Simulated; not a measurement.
# SbSCa3, PBE: a self-consistent calculation at fixed positions

Program: an electronic-structure code (development build), plane waves with its own PAW datasets. The cell is a known structure type with other elements put in, at an estimated volume. It was generated, and needn't be a real material.

## Input

Lengths are in Å, energies in eV and positions fractional. Keys for the starting density, mixing and convergence are left out.

```yaml
crystal:
  lattice:
    - [4.983777, 0.0, 0.0]
    - [0.0, 4.983777, 0.0]
    - [0.0, 0.0, 4.983777]
  atoms:
    - { symbol: Sb, position: [0.5, 0.5, 0.5] }
    - { symbol: S, position: [0.0, 0.0, 0.0] }
    - { symbol: Ca, position: [0.0, 0.5, 0.5] }
    - { symbol: Ca, position: [0.5, 0.0, 0.5] }
    - { symbol: Ca, position: [0.5, 0.5, 0.0] }
kpoints:
  mp_grid: { grid: [4, 4, 4], shift: [0.5, 0.5, 0.5] }
magnetization:
  spin_polarized: false
scf:
  occupations: { method: fermi_dirac }
  lower_state_search: "off"
hamiltonian:
  pseudopotentials: { kind: paw }
  xc: pbe
basis:
  ecutwfc: 420
```

## Result

- Free energy: -12835.0095 eV per cell, -2567.0019 eV per atom (its zero depends on the PAW datasets)
- Energy extrapolated to zero smearing: -12834.9374 eV per cell
- Valence electrons: 51
- k-points at the start of the run: 4
- Spin: not polarised

Electrons near each atom are the smooth valence density's integral over a sphere (radii in Å: Sb 1.40, S 1.32, Ca 1.40). The spheres may overlap, only waves up to 11 Å⁻¹ are summed, and the values aren't ionic charges.

| Atom | Electrons |
|---|---|
| Sb 1 | 14.07 |
| S 2 | 5.09 |
| Ca 3 | 8.86 |
| Ca 4 | 8.86 |
| Ca 5 | 8.86 |

Long-wave Fourier components of the smooth valence density, as its integral over the cell times exp(-iG·r), in electrons:

| h k l | d, Å | Re | Im |
|---|---|---|---|
| 0 0 1 | 4.984 | -15.5 | 0.00 |
| 0 1 0 | 4.984 | -15.5 | 0.00 |
| 1 0 0 | 4.984 | -15.5 | 0.00 |
| 0 1 1 | 3.524 | 7.34 | 0.00 |
| 0 1 -1 | 3.524 | 7.34 | 0.00 |
| 1 0 1 | 3.524 | 7.34 | 0.00 |
| 1 0 -1 | 3.524 | 7.34 | 0.00 |
| 1 1 0 | 3.524 | 7.34 | 0.00 |
| 1 -1 0 | 3.524 | 7.34 | 0.00 |
| 1 1 1 | 2.877 | 10.2 | 0.00 |
| 1 1 -1 | 2.877 | 10.2 | 0.00 |
| 1 -1 1 | 2.877 | 10.2 | 0.00 |
| 1 -1 -1 | 2.877 | 10.2 | 0.00 |
| 0 0 2 | 2.492 | 23.3 | 0.00 |

This state isn't known to be the ground state.
